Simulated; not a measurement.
# Al2N2, r2SCAN: a self-consistent calculation at fixed positions

Program: an electronic-structure code (development build), plane waves with its own PAW datasets. The cell is strained, with displaced atoms. It was generated, and needn't be a real material.

## Input

Lengths are in Å, energies in eV and positions fractional. Keys for the starting density, mixing and convergence are left out.

```yaml
crystal:
  lattice:
    - [-2.008443, 3.884298, 1.914098]
    - [2.04055, 0.017262, 1.911682]
    - [2.088806, 1.997828, -0.030995]
  atoms:
    - { symbol: Al, position: [0.969866, 0.996362, 0.03927] }
    - { symbol: Al, position: [0.472639, 0.526912, 0.021605] }
    - { symbol: "N", position: [0.258181, 0.773542, 0.477327] }
    - { symbol: "N", position: [0.749921, 0.278208, 0.485707] }
kpoints:
  mp_grid: { grid: [4, 8, 8], shift: [0.5, 0.0, 0.5] }
magnetization:
  spin_polarized: false
scf:
  occupations: { method: fermi_dirac, width: 0.071 }
  lower_state_search: "off"
hamiltonian:
  pseudopotentials: { kind: paw }
  xc: r2scan
basis:
  ecutwfc: 500
```

## Result

- Free energy: -1855.8138 eV per cell, -463.9534 eV per atom (its zero depends on the PAW datasets)
- Energy extrapolated to zero smearing: -1855.8138 eV per cell
- Valence electrons: 16
- k-points at the start of the run: 128
- Spin: not polarised

Electrons near each atom are the smooth valence density's integral over a sphere (radii in Å: Al 1.40, N 1.02). The spheres may overlap, only waves up to 11 Å⁻¹ are summed, and the values aren't ionic charges.

| Atom | Electrons |
|---|---|
| Al 1 | 3.78 |
| Al 2 | 3.90 |
| N 3 | 5.36 |
| N 4 | 5.37 |

Long-wave Fourier components of the smooth valence density, as its integral over the cell times exp(-iG·r), in electrons:

| h k l | d, Å | Re | Im |
|---|---|---|---|
| 1 0 0 | 4.528 | -0.24 | 0.02 |
| 0 1 1 | 2.461 | 0.25 | 0.01 |
| 1 0 1 | 2.408 | -0.01 | -0.02 |
| 0 0 1 | 2.336 | -5.45 | -0.75 |
| 0 1 0 | 2.335 | -0.09 | 0.04 |
| 1 1 1 | 2.287 | -5.35 | 0.39 |
| 2 0 0 | 2.264 | -5.30 | 0.38 |
| 1 -1 0 | 2.264 | -5.25 | -0.70 |
| 1 -1 -1 | 2.056 | 4.49 | 0.06 |
| 2 0 1 | 1.965 | 4.00 | 0.24 |
| 1 1 0 | 1.927 | 3.71 | -0.79 |
| 1 0 -1 | 1.851 | 0.20 | -0.04 |
| 2 -1 0 | 1.812 | 0.24 | 0.03 |
| 2 1 1 | 1.782 | 0.03 | -0.02 |

This state isn't known to be the ground state.
